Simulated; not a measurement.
# O4PrBrBi2, PBE: a self-consistent calculation at fixed positions

Program: an electronic-structure code (development build), plane waves with its own PAW datasets. The cell is a known structure type with other elements put in, then strained and with its atoms displaced. It was generated, and needn't be a real material.

## Input

Lengths are in Å, energies in eV and positions fractional. Keys for the starting density, mixing and convergence are left out.

```yaml
crystal:
  lattice:
    - [3.980776, 0.001511, 0.005488]
    - [0.001511, 4.000627, -0.006101]
    - [0.012635, -0.014046, 9.174021]
  atoms:
    - { symbol: O, position: [0.491355, 0.954792, 0.856368] }
    - { symbol: O, position: [0.005495, 0.493387, 0.846332] }
    - { symbol: O, position: [0.536367, 0.004184, 0.143697] }
    - { symbol: O, position: [0.038438, 0.536267, 0.174454] }
    - { symbol: Pr, position: [0.995756, 0.99497, 0.021179] }
    - { symbol: Br, position: [0.03949, 0.100417, 0.496715] }
    - { symbol: Bi, position: [0.481544, 0.462211, 0.724708] }
    - { symbol: Bi, position: [0.446408, 0.483957, 0.285532] }
kpoints:
  mp_grid: { grid: [5, 5, 2], shift: [0.0, 0.5, 0.0] }
magnetization:
  spin_polarized: true
scf:
  occupations: { method: gaussian, width: 0.0118 }
hamiltonian:
  pseudopotentials: { kind: paw }
  xc: pbe
basis:
  ecutwfc: 420
```

## Result

- Free energy: -36784.7415 eV per cell, -4598.0927 eV per atom (its zero depends on the PAW datasets)
- Energy extrapolated to zero smearing: -36784.7411 eV per cell
- Valence electrons: 74
- k-points at the start of the run: 26
- Spin: collinear
- Total spin moment of the cell: about 1.9 μB

Electrons near each atom are the smooth valence density's integral over a sphere (radii in Å: O 0.95, Pr 1.40, Br 1.40, Bi 1.40). The spheres may overlap, only waves up to 11 Å⁻¹ are summed, and the values aren't ionic charges. The spin moments are the program's own, from other spheres that don't overlap.

| Atom | Electrons | Spin moment, μB |
|---|---|---|
| O 1 | 5.61 | -0.02 |
| O 2 | 5.63 | -0.01 |
| O 3 | 5.69 | -0.02 |
| O 4 | 5.78 | -0.01 |
| Pr 5 | 10.52 | 1.71 |
| Br 6 | 6.09 | 0.00 |
| Bi 7 | 12.66 | 0.00 |
| Bi 8 | 12.87 | 0.00 |

Long-wave Fourier components of the smooth valence density, as its integral over the cell times exp(-iG·r), in electrons:

| h k l | d, Å | Re | Im |
|---|---|---|---|
| 0 0 1 | 9.174 | 13.2 | -1.85 |
| 0 0 2 | 4.587 | -14.5 | -0.05 |
| 0 1 0 | 4.001 | -8.41 | -3.36 |
| 1 0 0 | 3.981 | -7.35 | -5.74 |
| 0 1 -1 | 3.671 | 7.42 | 5.14 |
| 0 1 1 | 3.663 | 9.84 | 3.45 |
| 1 0 1 | 3.655 | 4.12 | -0.04 |
| 1 0 -1 | 3.648 | 7.52 | 3.73 |
| 0 0 3 | 3.058 | -6.29 | -1.52 |
| 0 1 -2 | 3.020 | 24.8 | 3.30 |
| 1 0 2 | 3.011 | 21.6 | 1.47 |
| 0 1 2 | 3.010 | 23.7 | -3.09 |
| 1 0 -2 | 3.002 | 18.9 | 4.59 |
| 1 1 0 | 2.823 | 3.81 | 5.54 |

This state isn't known to be the ground state. An open f shell has many self-consistent states, and a run often ends in a higher one.
